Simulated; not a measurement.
# O3VCu, PBE: a self-consistent calculation at fixed positions

Program: an electronic-structure code (development build), plane waves with its own PAW datasets. The cell matches entry 1526340 of the Crystallography Open Database, at 1.000 times its volume per atom.

## Input

Lengths are in Å, energies in eV and positions fractional. Keys for the starting density, mixing and convergence are left out.

```yaml
crystal:
  lattice:
    - [4.96486362, 0.0, 0.0]
    - [2.37426607, 4.85291768, 0.0]
    - [-2.40638777, 1.14675089, 4.1301293]
  atoms:
    - { symbol: O, position: [0.3546, 0.2248, 0.9717] }
    - { symbol: V, position: [0.2087, 0.9368, 0.852], spin: 2.0 }
    - { symbol: O, position: [0.0112, 0.7636, 0.5628] }
    - { symbol: O, position: [0.2734, 0.7679, 0.2073] }
    - { symbol: Cu, position: [0.2214, 0.429, 0.3612], spin: 1.0 }
kpoints:
  mp_grid: { grid: [5, 4, 4], shift: [0.0, 0.5, 0.5] }
magnetization:
  spin_polarized: true
scf:
  occupations: { method: methfessel_paxton, width: 0.142 }
hamiltonian:
  pseudopotentials: { kind: paw }
  xc: pbe
basis:
  ecutwfc: 420
```

## Result

- Free energy: -11235.4322 eV per cell, -2247.0864 eV per atom (its zero depends on the PAW datasets)
- Energy extrapolated to zero smearing: -11235.4342 eV per cell
- Valence electrons: 50
- k-points at the start of the run: 40
- Spin: collinear
- Total spin moment of the cell: about 0.0 μB

Electrons near each atom are the smooth valence density's integral over a sphere (radii in Å: O 0.95, V 1.40, Cu 1.40). The spheres may overlap, only waves up to 11 Å⁻¹ are summed, and the values aren't ionic charges. The spin moments are the program's own, from other spheres that don't overlap.

| Atom | Electrons | Spin moment, μB |
|---|---|---|
| O 1 | 5.42 | -0.04 |
| V 2 | 12.74 | 0.12 |
| O 3 | 5.52 | -0.03 |
| O 4 | 5.53 | -0.04 |
| Cu 5 | 17.95 | -0.09 |

Long-wave Fourier components of the smooth valence density, as the integral over the cell of the density times exp(-iG·r), in electrons:

| h k l | d, Å | Re | Im |
|---|---|---|---|
| 0 1 0 | 4.676 | -3.66 | 2.20 |
| 0 0 1 | 4.130 | -2.85 | -6.74 |
| 1 0 -1 | 4.090 | 0.21 | -2.58 |
| 1 1 0 | 4.090 | -2.33 | 11.8 |
| 1 0 0 | 3.747 | 6.45 | -33.8 |
| 1 1 -1 | 3.627 | -6.36 | -21.2 |
| 0 1 1 | 3.612 | 10.3 | 15.4 |
| 0 1 -1 | 2.752 | 16.7 | -16.2 |
| 1 -1 -1 | 2.722 | -20.1 | -13.2 |
| 1 2 0 | 2.674 | 17.4 | -1.54 |
| 1 1 1 | 2.494 | 14.7 | -6.74 |
| 2 1 -1 | 2.481 | -13.2 | -4.30 |
| 1 0 -2 | 2.458 | -18.2 | 3.51 |
| 1 -1 0 | 2.396 | 1.32 | -0.76 |

This state isn't known to be the ground state.
